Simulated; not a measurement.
# PrNi2Si2, a composed functional: a self-consistent calculation at fixed positions

Program: an electronic-structure code (development build), plane waves with its own PAW datasets. The cell is a slab in vacuum. It was generated, and needn't be a real material.

## Input

Lengths are in Å, energies in eV and positions fractional. Keys for the starting density, mixing and convergence are left out.

```yaml
crystal:
  lattice:
    - [5.732646, 0.0, 0.0]
    - [-0.066619, 5.812966, 0.0]
    - [0.0, 0.0, 18.16092831]
  atoms:
    - { symbol: Pr, position: [0.121154, 0.239455, 0.5024068] }
    - { symbol: Ni, position: [0.621664, 0.995528, 0.50093639] }
    - { symbol: Ni, position: [0.622046, 0.497135, 0.49946107] }
    - { symbol: Si, position: [0.309556, 0.754314, 0.46803775] }
    - { symbol: Si, position: [0.923867, 0.753815, 0.53196225] }
kpoints:
  mp_grid: { grid: [3, 3, 1], shift: [0.5, 0.5, 0.0] }
magnetization:
  spin_polarized: false
scf:
  occupations: { method: fermi_dirac }
  lower_state_search: "off"
hamiltonian:
  pseudopotentials: { kind: paw }
  xc: { exchange: rpbe, correlation: pbe }
efield:
  axis: 3
  dipole_correction: true
  amplitude: -0.193
basis:
  ecutwfc: 420
```

## Result

- Free energy: -19909.1568 eV per cell, -3981.8314 eV per atom (its zero depends on the PAW datasets)
- Energy extrapolated to zero smearing: -19908.8610 eV per cell
- Valence electrons: 57
- k-points at the start of the run: 5
- Spin: not polarised

Electrons near each atom are the smooth valence density's integral over a sphere (radii in Å: Pr 1.40, Ni 1.38, Si 1.40). The spheres may overlap, only waves up to 11 Å⁻¹ are summed, and the values aren't ionic charges.

| Atom | Electrons |
|---|---|
| Pr 1 | 10.34 |
| Ni 2 | 17.41 |
| Ni 3 | 17.34 |
| Si 4 | 3.19 |
| Si 5 | 3.24 |

Long-wave Fourier components of the smooth valence density, as its integral over the cell times exp(-iG·r), in electrons:

| h k l | d, Å | Re | Im |
|---|---|---|---|
| 0 0 1 | 18.161 | -55.9 | 0.27 |
| 0 0 2 | 9.081 | 52.8 | -0.49 |
| 0 0 3 | 6.054 | -48.5 | 0.65 |
| 0 1 0 | 5.813 | 0.81 | -3.75 |
| 1 0 0 | 5.732 | -15.4 | 15.0 |
| 0 1 1 | 5.536 | -0.67 | 4.05 |
| 0 1 -1 | 5.536 | -0.92 | 3.72 |
| 1 0 1 | 5.466 | 14.7 | -14.2 |
| 1 0 -1 | 5.466 | 16.1 | -15.8 |
| 0 1 2 | 4.896 | 0.49 | -4.52 |
| 0 1 -2 | 4.896 | 0.98 | -3.89 |
| 1 0 2 | 4.847 | -14.2 | 13.6 |
| 1 0 -2 | 4.847 | -16.7 | 16.3 |
| 0 0 4 | 4.540 | 43.5 | -0.73 |

This state isn't known to be the ground state.
